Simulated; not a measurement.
# OHBr, a composed functional: a self-consistent calculation at fixed positions

Program: an electronic-structure code (development build), plane waves with its own PAW datasets. The system is an isolated atom, molecule or cluster in a periodic box.

## Input

Lengths are in Å, energies in eV and positions fractional. Keys for the starting density, mixing and convergence are left out.

```yaml
crystal:
  lattice:
    - [10.091167, 0.0, 0.0]
    - [0.0, 9.097779, 0.0]
    - [0.0, 0.0, 10.741641]
  atoms:
    - { symbol: O, position: [0.57258014, 0.525910071, 0.514856233] }
    - { symbol: H, position: [0.540174314, 0.504945249, 0.5984631] }
    - { symbol: Br, position: [0.42741986, 0.474089929, 0.4015369] }
kpoints:
  mp_grid: { grid: [1, 1, 1], shift: [0.0, 0.0, 0.0] }
magnetization:
  spin_polarized: false
scf:
  occupations: { method: fermi_dirac }
  lower_state_search: "off"
hamiltonian:
  pseudopotentials: { kind: paw }
  xc:
    exchange: { pbe: { weight: 1.0, kappa: 1.044, mu: 0.1085 } }
    correlation: { pbe: { weight: 1.0, beta: 0.0401 } }
basis:
  ecutwfc: 420
```

## Result

- Free energy: -3304.6650 eV per cell, -1101.5550 eV per atom (its zero depends on the PAW datasets)
- Energy extrapolated to zero smearing: -3304.6650 eV per cell
- Valence electrons: 14
- k-points at the start of the run: 1
- Spin: not polarised

Electrons near each atom are the smooth valence density's integral over a sphere (radii in Å: O 0.95, H 0.66, Br 1.40). The spheres may overlap, only waves up to 11 Å⁻¹ are summed, and the values aren't ionic charges.

| Atom | Electrons |
|---|---|
| O 1 | 5.67 |
| H 2 | 1.03 |
| Br 3 | 5.98 |

Long-wave Fourier components of the smooth valence density, as its integral over the cell times exp(-iG·r), in electrons:

| h k l | d, Å | Re | Im |
|---|---|---|---|
| 0 0 1 | 10.742 | -12.0 | -2.78 |
| 1 0 0 | 10.091 | -11.9 | 0.05 |
| 0 1 0 | 9.098 | -12.8 | 0.00 |
| 1 0 1 | 7.355 | 8.38 | 1.69 |
| 1 0 -1 | 7.355 | 12.0 | -2.84 |
| 0 1 1 | 6.942 | 10.4 | 2.22 |
| 0 1 -1 | 6.942 | 11.6 | -2.60 |
| 1 1 0 | 6.757 | 10.1 | -0.24 |
| 1 -1 0 | 6.757 | 11.7 | -0.18 |
| 1 1 1 | 5.720 | -6.50 | -0.95 |
| 1 1 -1 | 5.720 | -10.9 | 2.67 |
| 1 -1 1 | 5.720 | -9.01 | -1.64 |
| 1 -1 -1 | 5.720 | -11.2 | 2.58 |
| 0 0 2 | 5.371 | 7.54 | 3.28 |

This state isn't known to be the ground state.
